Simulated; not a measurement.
# GeSn, PBE: a self-consistent calculation at fixed positions

Program: an electronic-structure code (development build), plane waves with its own PAW datasets. The cell is a known structure type with other elements put in, at an estimated volume. It was generated, and needn't be a real material.

## Input

Lengths are in Å, energies in eV and positions fractional. Keys for the starting density, mixing and convergence are left out.

```yaml
crystal:
  lattice:
    - [0.0, 2.857539, 2.857539]
    - [2.857539, 0.0, 2.857539]
    - [2.857539, 2.857539, 0.0]
  atoms:
    - { symbol: Ge, position: [0.0, 0.0, 0.0] }
    - { symbol: Sn, position: [0.5, 0.5, 0.5] }
kpoints:
  mp_grid: { grid: [6, 6, 6], shift: [0.0, 0.0, 0.0] }
magnetization:
  spin_polarized: false
scf:
  occupations: { method: fermi_dirac }
  lower_state_search: "off"
hamiltonian:
  pseudopotentials: { kind: paw }
  xc: pbe
basis:
  ecutwfc: 420
```

## Result

- Free energy: -10318.8317 eV per cell, -5159.4158 eV per atom (its zero depends on the PAW datasets)
- Energy extrapolated to zero smearing: -10318.8063 eV per cell
- Valence electrons: 28
- k-points at the start of the run: 16
- Spin: not polarised

Electrons near each atom are the smooth valence density's integral over a sphere (radii in Å: Ge 1.40, Sn 1.40). The spheres may overlap, only waves up to 11 Å⁻¹ are summed, and the values aren't ionic charges.

| Atom | Electrons |
|---|---|
| Ge 1 | 12.86 |
| Sn 2 | 12.16 |

Long-wave Fourier components of the smooth valence density, as its integral over the cell times exp(-iG·r), in electrons:

| h k l | d, Å | Re | Im |
|---|---|---|---|
| 0 0 1 | 3.300 | 1.38 | 0.00 |
| 0 1 0 | 3.300 | 1.38 | 0.00 |
| 1 0 0 | 3.300 | 1.38 | 0.00 |
| 1 1 1 | 3.300 | 1.38 | 0.00 |
| 0 1 1 | 2.857 | 17.1 | 0.00 |
| 1 0 1 | 2.857 | 17.1 | 0.00 |
| 1 1 0 | 2.857 | 17.1 | 0.00 |
| 1 2 1 | 2.021 | 12.6 | 0.00 |
| 2 1 1 | 2.021 | 12.6 | 0.00 |
| 0 1 -1 | 2.021 | 12.6 | 0.00 |
| 1 0 -1 | 2.021 | 12.6 | 0.00 |
| 1 1 2 | 2.021 | 12.6 | 0.00 |
| 1 -1 0 | 2.021 | 12.6 | 0.00 |
| 0 1 2 | 1.723 | 2.22 | 0.00 |

This state isn't known to be the ground state.
